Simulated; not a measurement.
# Cu2CaS2, HSE06: a self-consistent calculation at fixed positions

Program: an electronic-structure code (development build), plane waves with its own PAW datasets. The cell is strained, with displaced atoms. It was generated, and needn't be a real material.

## Input

Lengths are in Å, energies in eV and positions fractional. Keys for the starting density, mixing and convergence are left out.

```yaml
crystal:
  lattice:
    - [2.008052, 3.423897, 0.015175]
    - [-2.032331, 3.437914, 0.015925]
    - [-0.001242, 0.029727, 6.573252]
  atoms:
    - { symbol: Cu, position: [0.323733, 0.342949, 0.382581], spin: 1.0 }
    - { symbol: Cu, position: [0.67318, 0.661421, 0.619574], spin: 1.0 }
    - { symbol: Ca, position: [0.002853, 0.005964, 0.007874], spin: 0.0 }
    - { symbol: S, position: [0.330361, 0.322953, 0.744385], spin: 0.0 }
    - { symbol: S, position: [0.690683, 0.652155, 0.253868], spin: 0.0 }
kpoints:
  mp_grid: { grid: [3, 3, 2], shift: [0, 0, 0] }
magnetization:
  spin_polarized: true
scf:
  occupations: { method: gaussian, width: 0.0416 }
hamiltonian:
  pseudopotentials: { kind: paw }
  xc: hse06
basis:
  ecutwfc: 420
```

## Result

The hybrid ran on the mesh above. Its free energy and density were then corrected to a 5×5×3 mesh, by adding the change that a PBE run showed between the two meshes.

- Free energy: -16876.5338 eV per cell, -3375.3068 eV per atom (its zero depends on the PAW datasets)
- Valence electrons: 60
- k-points at the start of the run: 10
- Spin: collinear, with every site's spin moment under 0.01 μB

Electrons near each atom are the smooth valence density's integral over a sphere (radii in Å: Cu 1.40, Ca 1.40, S 1.32). The spheres may overlap, only waves up to 11 Å⁻¹ are summed, and the values aren't ionic charges.

| Atom | Electrons |
|---|---|
| Cu 1 | 18.53 |
| Cu 2 | 18.51 |
| Ca 3 | 8.42 |
| S 4 | 5.46 |
| S 5 | 5.48 |

Long-wave Fourier components of the smooth valence density, as its integral over the cell times exp(-iG·r), in electrons:

| h k l | d, Å | Re | Im |
|---|---|---|---|
| 0 0 1 | 6.573 | -18.1 | -0.23 |
| 0 1 0 | 3.492 | -13.9 | -0.27 |
| 1 0 0 | 3.471 | -10.7 | -0.05 |
| 1 1 0 | 3.431 | -13.0 | -0.34 |
| 0 0 2 | 3.287 | 2.32 | -0.71 |
| 0 1 1 | 3.090 | 5.39 | 0.02 |
| 0 1 -1 | 3.078 | 29.6 | -0.49 |
| 1 0 1 | 3.075 | 2.79 | -0.71 |
| 1 0 -1 | 3.064 | 28.4 | 1.00 |
| 1 1 1 | 3.053 | 29.3 | -0.98 |
| 1 1 -1 | 3.030 | 3.80 | -0.02 |
| 0 1 2 | 2.399 | 26.8 | -1.05 |
| 1 0 2 | 2.392 | 27.9 | -0.69 |
| 0 1 -2 | 2.388 | -16.8 | 0.40 |

This state isn't known to be the ground state.
